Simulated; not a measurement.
# TeO2Dy2, PBE: a self-consistent calculation at fixed positions

Program: an electronic-structure code (development build), plane waves with its own PAW datasets. The cell is strained, with displaced atoms. It was generated, and needn't be a real material.

## Input

Lengths are in Å, energies in eV and positions fractional. Keys for the starting density, mixing and convergence are left out.

```yaml
crystal:
  lattice:
    - [-0.049342, 3.97908, -0.036059]
    - [3.968844, -0.049342, -0.07348]
    - [2.075897, 2.021865, -6.202319]
  atoms:
    - { symbol: Te, position: [0.011599, 0.051393, 0.957657] }
    - { symbol: O, position: [0.180015, 0.718635, 0.576316] }
    - { symbol: O, position: [0.811663, 0.234831, 0.491586] }
    - { symbol: Dy, position: [0.336363, 0.290992, 0.289957] }
    - { symbol: Dy, position: [0.606231, 0.704814, 0.687333] }
kpoints:
  mp_grid: { grid: [5, 5, 3], shift: [0.0, 0.5, 0.5] }
magnetization:
  spin_polarized: false
scf:
  occupations: { method: fermi_dirac }
  lower_state_search: "off"
hamiltonian:
  pseudopotentials: { kind: paw }
  xc: pbe
basis:
  ecutwfc: 420
```

## Result

- Free energy: -29324.8744 eV per cell, -5864.9749 eV per atom (its zero depends on the PAW datasets)
- Energy extrapolated to zero smearing: -29324.1767 eV per cell
- Valence electrons: 68
- k-points at the start of the run: 38
- Spin: not polarised

Electrons near each atom are the smooth valence density's integral over a sphere (radii in Å: Te 1.40, O 0.95, Dy 1.40). The spheres may overlap, only waves up to 11 Å⁻¹ are summed, and the values aren't ionic charges.

| Atom | Electrons |
|---|---|
| Te 1 | 14.17 |
| O 2 | 5.69 |
| O 3 | 5.69 |
| Dy 4 | 17.92 |
| Dy 5 | 18.23 |

Long-wave Fourier components of the smooth valence density, as its integral over the cell times exp(-iG·r), in electrons:

| h k l | d, Å | Re | Im |
|---|---|---|---|
| 0 0 1 | 6.144 | -8.37 | 5.22 |
| 0 1 1 | 3.816 | -15.1 | -2.56 |
| 1 0 1 | 3.805 | -4.54 | -1.26 |
| 1 0 0 | 3.763 | -3.60 | -4.13 |
| 0 1 0 | 3.733 | 2.37 | -3.74 |
| 0 0 2 | 3.072 | -4.88 | -1.37 |
| 0 1 2 | 2.904 | 32.3 | 3.79 |
| 1 0 2 | 2.881 | 30.0 | 12.0 |
| 1 -1 0 | 2.845 | 22.1 | 6.80 |
| 1 0 -1 | 2.827 | 25.2 | -1.79 |
| 0 1 -1 | 2.797 | 33.9 | -5.35 |
| 1 1 1 | 2.773 | 22.5 | 5.31 |
| 1 -1 -1 | 2.595 | 17.6 | 0.77 |
| 1 -1 1 | 2.568 | -0.67 | -2.39 |

This state isn't known to be the ground state.
